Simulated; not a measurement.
# Tb2B3Ge2, PBE: a self-consistent calculation at fixed positions

Program: an electronic-structure code (development build), plane waves with its own PAW datasets. The cell is a known structure type with other elements put in, then strained and with its atoms displaced. It was generated, and needn't be a real material.

## Input

Lengths are in Å, energies in eV and positions fractional. Keys for the starting density, mixing and convergence are left out.

```yaml
crystal:
  lattice:
    - [0.082191, 3.764818, 0.084576]
    - [4.665416, -1.778857, 0.036979]
    - [1.075265, -0.109707, -5.930197]
  atoms:
    - { symbol: Tb, position: [0.619819, 0.228799, 0.693419] }
    - { symbol: Tb, position: [0.390929, 0.779412, 0.325048] }
    - { symbol: B, position: [0.979227, 0.00704, 0.991202] }
    - { symbol: B, position: [0.305034, 0.604404, 0.874143] }
    - { symbol: B, position: [0.674575, 0.384528, 0.13848] }
    - { symbol: Ge, position: [0.076083, 0.178876, 0.360942] }
    - { symbol: Ge, position: [0.911428, 0.820893, 0.645504] }
kpoints:
  mp_grid: { grid: [5, 4, 3], shift: [0.5, 0.5, 0.0] }
magnetization:
  spin_polarized: false
scf:
  occupations: { method: fermi_dirac, width: 0.0977 }
  lower_state_search: "off"
hamiltonian:
  pseudopotentials: { kind: paw }
  xc: pbe
basis:
  ecutwfc: 420
```

## Result

- Free energy: -28930.4433 eV per cell, -4132.9205 eV per atom (its zero depends on the PAW datasets)
- Energy extrapolated to zero smearing: -28929.7587 eV per cell
- Valence electrons: 75
- k-points at the start of the run: 30
- Spin: not polarised

Electrons near each atom are the smooth valence density's integral over a sphere (radii in Å: Tb 1.40, B 1.15, Ge 1.40). The spheres may overlap, only waves up to 11 Å⁻¹ are summed, and the values aren't ionic charges.

| Atom | Electrons |
|---|---|
| Tb 1 | 17.16 |
| Tb 2 | 17.16 |
| B 3 | 2.34 |
| B 4 | 2.27 |
| B 5 | 2.30 |
| Ge 6 | 13.54 |
| Ge 7 | 13.57 |

Long-wave Fourier components of the smooth valence density, as its integral over the cell times exp(-iG·r), in electrons:

| h k l | d, Å | Re | Im |
|---|---|---|---|
| 0 0 1 | 5.943 | -23.1 | 1.09 |
| 0 1 0 | 4.641 | 13.8 | -0.33 |
| 0 1 1 | 3.987 | 0.05 | -1.53 |
| 1 0 0 | 3.547 | -1.02 | 1.55 |
| 1 -1 0 | 3.424 | -1.98 | 1.08 |
| 0 1 -1 | 3.398 | -14.4 | -0.79 |
| 1 -1 -1 | 3.105 | -22.6 | -1.17 |
| 1 0 1 | 3.074 | -22.9 | 0.60 |
| 1 0 -1 | 3.019 | 16.9 | 0.16 |
| 0 0 2 | 2.972 | -18.6 | 2.14 |
| 1 -1 1 | 2.846 | 17.5 | -1.05 |
| 0 1 2 | 2.712 | -3.33 | 2.10 |
| 1 1 0 | 2.451 | 11.3 | -0.42 |
| 1 -1 -2 | 2.365 | 26.9 | 2.70 |

This state isn't known to be the ground state.
